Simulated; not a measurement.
# La4, r2SCAN: a self-consistent calculation at fixed positions

Program: an electronic-structure code (development build), plane waves with its own PAW datasets. The cell matches entry 9008525 of the Crystallography Open Database, at 1.038 times its volume per atom.

## Input

Lengths are in Å, energies in eV and positions fractional. Keys for the starting density, mixing and convergence are left out.

```yaml
crystal:
  lattice:
    - [3.8171352, 0.0, 0.0]
    - [-1.9085676, 3.30574033, 0.0]
    - [0.0, 0.0, 12.3110204]
  atoms:
    - { symbol: La, position: [0.0, 0.0, 0.0] }
    - { symbol: La, position: [0.0, 0.0, 0.5] }
    - { symbol: La, position: [0.33333, 0.66667, 0.75] }
    - { symbol: La, position: [0.66666, 0.33333, 0.25] }
kpoints:
  mp_grid: { grid: [5, 5, 2], shift: [0.0, 0.0, 0.0] }
magnetization:
  spin_polarized: false
scf:
  occupations: { method: fermi_dirac }
  lower_state_search: "off"
hamiltonian:
  pseudopotentials: { kind: paw }
  xc: r2scan
basis:
  ecutwfc: 500
```

## Result

- Free energy: -25058.7123 eV per cell, -6264.6781 eV per atom (its zero depends on the PAW datasets)
- Energy extrapolated to zero smearing: -25058.5923 eV per cell
- Valence electrons: 44
- k-points at the start of the run: 10
- Spin: not polarised

Electrons near each atom are the smooth valence density's integral over a sphere (radii in Å: La 1.40). The spheres may overlap, only waves up to 11 Å⁻¹ are summed, and the values aren't ionic charges.

| Atom | Electrons |
|---|---|
| La 1 | 8.22 |
| La 2 | 8.22 |
| La 3 | 8.22 |
| La 4 | 8.22 |

Long-wave Fourier components of the smooth valence density, as its integral over the cell times exp(-iG·r), in electrons:

| h k l | d, Å | Re | Im |
|---|---|---|---|
| 0 1 0 | 3.306 | 4.57 | 0.00 |
| 1 0 0 | 3.306 | 4.57 | 0.00 |
| 1 -1 0 | 3.306 | 4.57 | 0.00 |
| 0 1 1 | 3.193 | -7.47 | 0.00 |
| 0 1 -1 | 3.193 | 7.47 | 0.00 |
| 1 0 1 | 3.193 | 7.47 | 0.00 |
| 1 0 -1 | 3.193 | -7.47 | 0.00 |
| 1 -1 1 | 3.193 | -7.47 | 0.00 |
| 1 -1 -1 | 3.193 | 7.47 | 0.00 |
| 0 0 4 | 3.078 | 16.3 | 0.00 |
| 0 1 2 | 2.912 | 11.1 | 0.00 |
| 0 1 -2 | 2.912 | 11.1 | 0.00 |
| 1 0 2 | 2.912 | 11.1 | 0.00 |
| 1 0 -2 | 2.912 | 11.1 | 0.00 |

This state isn't known to be the ground state.
